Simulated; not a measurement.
# C31, PBE: a self-consistent calculation at fixed positions

Program: an electronic-structure code (development build), plane waves with its own PAW datasets. The cell is a crystal's, with a point defect. It was generated, and needn't be a real material.

## Input

Lengths are in Å, energies in eV and positions fractional. Keys for the starting density, mixing and convergence are left out.

```yaml
crystal:
  lattice:
    - [-3.54530482, 3.54530482, 3.54530482]
    - [3.54530482, -3.54530482, 3.54530482]
    - [3.54530482, 3.54530482, -3.54530482]
  atoms:
    - { symbol: C, position: [0.0, 0.25, 0.75] }
    - { symbol: C, position: [0.0, 0.5, 0.5] }
    - { symbol: C, position: [0.0, 0.75, 0.25] }
    - { symbol: C, position: [0.25, 0.0, 0.75] }
    - { symbol: C, position: [0.25, 0.25, 0.5] }
    - { symbol: C, position: [0.25, 0.5, 0.25] }
    - { symbol: C, position: [0.25, 0.75, 0.0] }
    - { symbol: C, position: [0.5, 0.0, 0.5] }
    - { symbol: C, position: [0.5, 0.25, 0.25] }
    - { symbol: C, position: [0.5, 0.5, 0.0] }
    - { symbol: C, position: [0.5, 0.75, 0.75] }
    - { symbol: C, position: [0.75, 0.0, 0.25] }
    - { symbol: C, position: [0.75, 0.25, 0.0] }
    - { symbol: C, position: [0.75, 0.5, 0.75] }
    - { symbol: C, position: [0.75, 0.75, 0.5] }
    - { symbol: C, position: [0.25, 0.25, 0.25], spin: 0.75 }
    - { symbol: C, position: [0.25, 0.5, 0.0] }
    - { symbol: C, position: [0.25, 0.75, 0.75] }
    - { symbol: C, position: [0.25, 0.0, 0.5] }
    - { symbol: C, position: [0.5, 0.25, 0.0] }
    - { symbol: C, position: [0.5, 0.5, 0.75] }
    - { symbol: C, position: [0.5, 0.75, 0.5] }
    - { symbol: C, position: [0.5, 0.0, 0.25] }
    - { symbol: C, position: [0.75, 0.25, 0.75] }
    - { symbol: C, position: [0.75, 0.5, 0.5] }
    - { symbol: C, position: [0.75, 0.75, 0.25] }
    - { symbol: C, position: [0.75, 0.0, 0.0], spin: 0.75 }
    - { symbol: C, position: [0.0, 0.25, 0.5] }
    - { symbol: C, position: [0.0, 0.5, 0.25] }
    - { symbol: C, position: [0.0, 0.75, 0.0], spin: 0.75 }
    - { symbol: C, position: [0.0, 0.0, 0.75], spin: 0.75 }
kpoints:
  mp_grid: { grid: [4, 4, 4], shift: [0.0, 0.0, 0.0] }
magnetization:
  spin_polarized: true
scf:
  occupations: { method: fermi_dirac }
hamiltonian:
  pseudopotentials: { kind: paw }
  xc: pbe
basis:
  ecutwfc: 420
total_charge: -1
```

## Result

- Free energy: -7753.6496 eV per cell, -250.1177 eV per atom (its zero depends on the PAW datasets)
- Energy extrapolated to zero smearing: -7753.6353 eV per cell
- Valence electrons: 125
- k-points at the start of the run: 8
- Spin: collinear
- Total spin moment of the cell: about 2.9 μB

Electrons near each atom are the smooth valence density's integral over a sphere (radii in Å: C 1.06). The spheres may overlap, only waves up to 11 Å⁻¹ are summed, and the values aren't ionic charges. The spin moments are the program's own, from other spheres that don't overlap.

| Atom | Electrons | Spin moment, μB |
|---|---|---|
| C 1 | 4.77 | 0.00 |
| C 2 | 4.78 | 0.01 |
| C 3 | 4.77 | 0.00 |
| C 4 | 4.77 | 0.00 |
| C 5 | 4.77 | 0.00 |
| C 6 | 4.77 | 0.00 |
| C 7 | 4.77 | 0.00 |
| C 8 | 4.78 | 0.01 |
| C 9 | 4.77 | 0.00 |
| C 10 | 4.78 | 0.01 |
| C 11 | 4.77 | 0.00 |
| C 12 | 4.77 | 0.00 |
| C 13 | 4.77 | 0.00 |
| C 14 | 4.77 | 0.00 |
| C 15 | 4.77 | 0.00 |
| C 16 | 4.42 | 0.30 |
| C 17 | 4.77 | 0.03 |
| C 18 | 4.77 | 0.03 |
| C 19 | 4.77 | 0.03 |
| C 20 | 4.77 | 0.03 |
| C 21 | 4.77 | 0.03 |
| C 22 | 4.77 | 0.03 |
| C 23 | 4.77 | 0.03 |
| C 24 | 4.77 | 0.03 |
| C 25 | 4.77 | 0.03 |
| C 26 | 4.77 | 0.03 |
| C 27 | 4.42 | 0.30 |
| C 28 | 4.77 | 0.03 |
| C 29 | 4.77 | 0.03 |
| C 30 | 4.42 | 0.30 |
| C 31 | 4.42 | 0.30 |

Long-wave Fourier components of the smooth valence density, as its integral over the cell times exp(-iG·r), in electrons:

| h k l | d, Å | Re | Im |
|---|---|---|---|
| 0 0 1 | 5.014 | -3.08 | 0.00 |
| 0 1 0 | 5.014 | -3.08 | 0.00 |
| 0 1 -1 | 5.014 | -3.08 | 0.00 |
| 1 0 0 | 5.014 | -3.08 | 0.00 |
| 1 0 -1 | 5.014 | -3.08 | 0.00 |
| 1 -1 0 | 5.014 | -3.08 | 0.00 |
| 1 1 -1 | 3.545 | -2.58 | 0.00 |
| 1 -1 1 | 3.545 | -2.58 | 0.00 |
| 1 -1 -1 | 3.545 | -2.58 | 0.00 |
| 2 -1 -1 | 2.895 | -2.14 | 0.00 |
| 0 1 1 | 2.895 | -2.14 | 0.00 |
| 0 1 -2 | 2.895 | -2.14 | 0.00 |
| 0 2 -1 | 2.895 | -2.14 | 0.00 |
| 1 0 1 | 2.895 | -2.14 | 0.00 |

This state isn't known to be the ground state.
